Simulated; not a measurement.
# Ba2Ti2F6, PBE: a self-consistent calculation at fixed positions

Program: an electronic-structure code (development build), plane waves with its own PAW datasets. The cell is a known structure type with other elements put in, at an estimated volume. It was generated, and needn't be a real material.

## Input

Lengths are in Å, energies in eV and positions fractional. Keys for the starting density, mixing and convergence are left out.

```yaml
crystal:
  lattice:
    - [-4.12190493, 2.93326693, 2.94102006]
    - [0.0, -2.93326693, 2.94102006]
    - [-4.12190493, -2.93326693, -2.94102006]
  atoms:
    - { symbol: Ba, position: [0.0, 0.0, 0.0] }
    - { symbol: Ba, position: [0.5, 0.0, 0.5] }
    - { symbol: Ti, position: [0.00845, 0.5169, 0.49155] }
    - { symbol: Ti, position: [0.50845, 0.5169, 0.99155] }
    - { symbol: F, position: [0.2005, 0.401, 0.7995] }
    - { symbol: F, position: [0.7005, 0.401, 0.2995] }
    - { symbol: F, position: [0.0023, 0.9926, 0.4977] }
    - { symbol: F, position: [0.5023, 0.9926, 0.9977] }
    - { symbol: F, position: [0.2463, 0.5046, 0.2537] }
    - { symbol: F, position: [0.7463, 0.5046, 0.7537] }
kpoints:
  mp_grid: { grid: [3, 4, 3], shift: [0.0, 0.0, 0.0] }
magnetization:
  spin_polarized: false
scf:
  occupations: { method: tetrahedron }
hamiltonian:
  pseudopotentials: { kind: paw }
  xc: pbe
basis:
  ecutwfc: 420
```

## Result

- Free energy: -21755.4128 eV per cell, -2175.5413 eV per atom (its zero depends on the PAW datasets)
- Valence electrons: 86
- k-points at the start of the run: 14
- Spin: not polarised

Electrons near each atom are the smooth valence density's integral over a sphere (radii in Å: Ba 1.40, Ti 1.40, F 0.96). The spheres may overlap, only waves up to 11 Å⁻¹ are summed, and the values aren't ionic charges.

| Atom | Electrons |
|---|---|
| Ba 1 | 7.49 |
| Ba 2 | 7.49 |
| Ti 3 | 11.36 |
| Ti 4 | 11.36 |
| F 5 | 6.75 |
| F 6 | 6.75 |
| F 7 | 6.75 |
| F 8 | 6.75 |
| F 9 | 6.75 |
| F 10 | 6.75 |

Long-wave Fourier components of the smooth valence density, as its integral over the cell times exp(-iG·r), in electrons:

| h k l | d, Å | Re | Im |
|---|---|---|---|
| 0 1 0 | 4.154 | -17.2 | -4.26 |
| 1 0 -1 | 4.154 | -17.2 | -4.27 |
| 1 0 1 | 4.122 | -19.2 | 0.00 |
| 1 1 -1 | 2.941 | 2.77 | 6.65 |
| 1 -1 -1 | 2.933 | 10.4 | 0.00 |
| 0 0 2 | 2.926 | 12.3 | 8.62 |
| 1 1 1 | 2.926 | 12.2 | -8.62 |
| 1 -1 1 | 2.926 | 12.2 | 8.62 |
| 2 0 0 | 2.926 | 12.3 | -8.62 |
| 0 1 -2 | 2.394 | 14.0 | 11.9 |
| 2 1 0 | 2.394 | 14.0 | 11.9 |
| 0 1 2 | 2.390 | 20.1 | 0.00 |
| 2 -1 0 | 2.390 | 20.1 | 0.00 |
| 0 2 0 | 2.077 | 31.5 | 5.96 |

This state isn't known to be the ground state.
